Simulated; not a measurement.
# S4SbSiAg2, a composed functional: a self-consistent calculation at fixed positions

Program: an electronic-structure code (development build), plane waves with its own PAW datasets. The cell is a crystal's, with a point defect. It was generated, and needn't be a real material.

## Input

Lengths are in Å, energies in eV and positions fractional. Keys for the starting density, mixing and convergence are left out.

```yaml
crystal:
  lattice:
    - [4.201161, 4.144403, -0.071521]
    - [4.261615, -4.204984, 0.074854]
    - [4.07168, 0.059861, -5.070906]
  atoms:
    - { symbol: S, position: [0.018769, 0.68614, 0.749578] }
    - { symbol: S, position: [0.664978, 0.983011, 0.267471] }
    - { symbol: Sb, position: [0.618721, 0.383092, 0.992994] }
    - { symbol: Si, position: [0.370912, 0.622707, 0.479535] }
    - { symbol: S, position: [0.506678, 0.284617, 0.722064] }
    - { symbol: S, position: [0.269347, 0.518102, 0.215317] }
    - { symbol: Ag, position: [0.086146, 0.911749, 0.013848] }
    - { symbol: Ag, position: [0.917533, 0.089608, 0.487572] }
kpoints:
  mp_grid: { grid: [2, 2, 2], shift: [0, 0, 0] }
magnetization:
  spin_polarized: false
scf:
  occupations: { method: fermi_dirac }
hamiltonian:
  pseudopotentials: { kind: paw }
  xc: { preset: r2scan0, exx: 0.236 }
basis:
  ecutwfc: 500
```

## Result

The hybrid ran on the mesh above. Its free energy and density were then corrected to a 4×4×4 mesh, by adding the change that an r2SCAN run showed between the two meshes.

- Free energy: -25965.7928 eV per cell, -3245.7241 eV per atom (its zero depends on the PAW datasets)
- Valence electrons: 81
- k-points at the start of the run: 8
- Spin: not polarised

Electrons near each atom are the smooth valence density's integral over a sphere (radii in Å: S 1.32, Sb 1.40, Si 1.40, Ag 1.40). The spheres may overlap, only waves up to 11 Å⁻¹ are summed, and the values aren't ionic charges.

| Atom | Electrons |
|---|---|
| S 1 | 5.56 |
| S 2 | 5.54 |
| Sb 3 | 13.37 |
| Si 4 | 3.48 |
| S 5 | 5.39 |
| S 6 | 5.51 |
| Ag 7 | 18.03 |
| Ag 8 | 17.96 |

Long-wave Fourier components of the smooth valence density, as its integral over the cell times exp(-iG·r), in electrons:

| h k l | d, Å | Re | Im |
|---|---|---|---|
| 0 1 0 | 5.261 | 14.3 | -5.77 |
| 1 0 1 | 5.107 | -7.21 | -7.61 |
| 1 0 0 | 5.094 | 14.7 | 5.13 |
| 0 0 1 | 5.070 | 9.20 | -2.42 |
| 0 1 1 | 5.048 | -6.54 | 3.06 |
| 1 1 1 | 4.229 | 8.67 | -0.39 |
| 1 -1 0 | 4.172 | 12.1 | -8.91 |
| 1 1 0 | 3.299 | 36.4 | 10.8 |
| 1 -1 1 | 3.279 | 12.4 | -34.1 |
| 1 1 2 | 3.198 | 39.4 | -10.9 |
| 1 -1 -1 | 3.168 | -10.5 | -31.8 |
| 0 1 -1 | 3.004 | -7.66 | 10.9 |
| 0 2 1 | 2.990 | 2.11 | 22.0 |
| 2 0 1 | 2.951 | -1.12 | -23.3 |

This state isn't known to be the ground state.
